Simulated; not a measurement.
# BiRb2NaF6, a composed functional: a self-consistent calculation at fixed positions

Program: an electronic-structure code (development build), plane waves with its own PAW datasets. The cell is strained, with displaced atoms. It was generated, and needn't be a real material.

## Input

Lengths are in Å, energies in eV and positions fractional. Keys for the starting density, mixing and convergence are left out.

```yaml
crystal:
  lattice:
    - [0.004062, 4.411157, 4.433896]
    - [4.452112, -0.0025, 4.440458]
    - [4.434433, 4.40004, 0.015179]
  atoms:
    - { symbol: Bi, position: [0.978785, 0.006652, 0.011504] }
    - { symbol: Rb, position: [0.24149, 0.262817, 0.222253] }
    - { symbol: Rb, position: [0.745826, 0.75139, 0.736443] }
    - { symbol: Na, position: [0.502759, 0.50911, 0.482726] }
    - { symbol: F, position: [0.757697, 0.228138, 0.258869] }
    - { symbol: F, position: [0.238069, 0.766395, 0.232676] }
    - { symbol: F, position: [0.255437, 0.767899, 0.724156] }
    - { symbol: F, position: [0.740746, 0.253246, 0.74373] }
    - { symbol: F, position: [0.234559, 0.252108, 0.748773] }
    - { symbol: F, position: [0.760819, 0.735739, 0.244763] }
kpoints:
  mp_grid: { grid: [4, 4, 4], shift: [0.0, 0.5, 0.0] }
magnetization:
  spin_polarized: false
scf:
  occupations: { method: gaussian, width: 0.0617 }
  lower_state_search: "off"
hamiltonian:
  pseudopotentials: { kind: paw }
  xc: { exchange: rpbe, correlation: vwn5 }
basis:
  ecutwfc: 420
```

## Result

- Free energy: -25574.3032 eV per cell, -2557.4303 eV per atom (its zero depends on the PAW datasets)
- Energy extrapolated to zero smearing: -25574.3032 eV per cell
- Valence electrons: 84
- k-points at the start of the run: 32
- Spin: not polarised

Electrons near each atom are the smooth valence density's integral over a sphere (radii in Å: Bi 1.40, Rb 1.40, Na 1.40, F 0.96). The spheres may overlap, only waves up to 11 Å⁻¹ are summed, and the values aren't ionic charges.

| Atom | Electrons |
|---|---|
| Bi 1 | 12.84 |
| Rb 2 | 7.48 |
| Rb 3 | 7.48 |
| Na 4 | 8.54 |
| F 5 | 6.77 |
| F 6 | 6.76 |
| F 7 | 6.73 |
| F 8 | 6.75 |
| F 9 | 6.74 |
| F 10 | 6.76 |

Long-wave Fourier components of the smooth valence density, as its integral over the cell times exp(-iG·r), in electrons:

| h k l | d, Å | Re | Im |
|---|---|---|---|
| 0 1 0 | 5.121 | 4.57 | -0.03 |
| 1 1 1 | 5.117 | 3.61 | 0.04 |
| 1 0 0 | 5.111 | 4.89 | 1.61 |
| 0 0 1 | 5.094 | 3.27 | -1.49 |
| 0 1 1 | 4.441 | 18.9 | -1.76 |
| 1 1 0 | 4.429 | 18.8 | -0.53 |
| 1 0 1 | 4.407 | 19.1 | -1.88 |
| 1 2 1 | 3.144 | 12.7 | -1.10 |
| 1 -1 0 | 3.133 | 12.4 | 1.33 |
| 1 0 -1 | 3.129 | 12.3 | 1.08 |
| 2 1 1 | 3.127 | 12.4 | -0.01 |
| 1 1 2 | 3.123 | 12.2 | 1.22 |
| 0 1 -1 | 3.121 | 12.0 | -1.53 |
| 0 2 1 | 2.681 | -1.42 | -1.30 |

This state isn't known to be the ground state.
